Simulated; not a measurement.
# Pr4Pd4Sn4, r2SCAN: a self-consistent calculation at fixed positions

Program: an electronic-structure code (development build), plane waves with its own PAW datasets. The cell is strained, with displaced atoms. It was generated, and needn't be a real material.

## Input

Lengths are in Å, energies in eV and positions fractional. Keys for the starting density, mixing and convergence are left out.

```yaml
crystal:
  lattice:
    - [7.251683, 0.032649, -0.066012]
    - [0.020441, 4.57107, -0.041379]
    - [-0.070462, -0.070547, 7.723949]
  atoms:
    - { symbol: Pr, position: [0.022233, 0.275596, 0.708976] }
    - { symbol: Pr, position: [0.497934, 0.689986, 0.209357] }
    - { symbol: Pr, position: [0.486233, 0.26147, 0.756453] }
    - { symbol: Pr, position: [0.974555, 0.771205, 0.255773] }
    - { symbol: Pd, position: [0.172472, 0.235911, 0.073113] }
    - { symbol: Pd, position: [0.266414, 0.789211, 0.571567] }
    - { symbol: Pd, position: [0.684592, 0.27031, 0.410772] }
    - { symbol: Pd, position: [0.794534, 0.719494, 0.910364] }
    - { symbol: Sn, position: [0.337554, 0.251253, 0.408209] }
    - { symbol: Sn, position: [0.182567, 0.796929, 0.895443] }
    - { symbol: Sn, position: [0.826729, 0.301124, 0.080647] }
    - { symbol: Sn, position: [0.689696, 0.769362, 0.610307] }
kpoints:
  mp_grid: { grid: [3, 4, 3], shift: [0.5, 0.5, 0.5] }
magnetization:
  spin_polarized: false
scf:
  occupations: { method: fermi_dirac, width: 0.0372 }
  lower_state_search: standard
hamiltonian:
  pseudopotentials: { kind: paw }
  xc: r2scan
basis:
  ecutwfc: 500
```

## Result

- Free energy: -79893.5012 eV per cell, -6657.7918 eV per atom (its zero depends on the PAW datasets)
- Energy extrapolated to zero smearing: -79893.4184 eV per cell
- Valence electrons: 180
- k-points at the start of the run: 18
- Spin: not polarised

Electrons near each atom are the smooth valence density's integral over a sphere (radii in Å: Pr 1.40, Pd 1.40, Sn 1.40). The spheres may overlap, only waves up to 11 Å⁻¹ are summed, and the values aren't ionic charges.

| Atom | Electrons |
|---|---|
| Pr 1 | 10.52 |
| Pr 2 | 10.50 |
| Pr 3 | 10.53 |
| Pr 4 | 10.54 |
| Pd 5 | 17.63 |
| Pd 6 | 17.55 |
| Pd 7 | 17.55 |
| Pd 8 | 17.71 |
| Sn 9 | 12.69 |
| Sn 10 | 12.70 |
| Sn 11 | 12.81 |
| Sn 12 | 12.59 |

Long-wave Fourier components of the smooth valence density, as its integral over the cell times exp(-iG·r), in electrons:

| h k l | d, Å | Re | Im |
|---|---|---|---|
| 0 0 1 | 7.722 | 0.66 | 2.67 |
| 1 0 0 | 7.251 | 3.59 | -0.23 |
| 1 0 -1 | 5.334 | 25.2 | 1.02 |
| 1 0 1 | 5.239 | 31.0 | 4.97 |
| 0 1 0 | 4.570 | -2.91 | -1.14 |
| 0 1 -1 | 3.965 | 15.0 | -2.75 |
| 0 1 1 | 3.902 | -24.0 | 6.44 |
| 1 1 0 | 3.882 | -0.10 | -9.41 |
| 0 0 2 | 3.861 | 14.2 | -2.73 |
| 1 -1 0 | 3.851 | 5.40 | -15.4 |
| 2 0 0 | 3.625 | -36.3 | -6.70 |
| 1 1 -1 | 3.503 | -15.5 | -4.86 |
| 1 -1 1 | 3.454 | 17.1 | 2.68 |
| 1 -1 -1 | 3.439 | 14.3 | 4.84 |

This state isn't known to be the ground state.
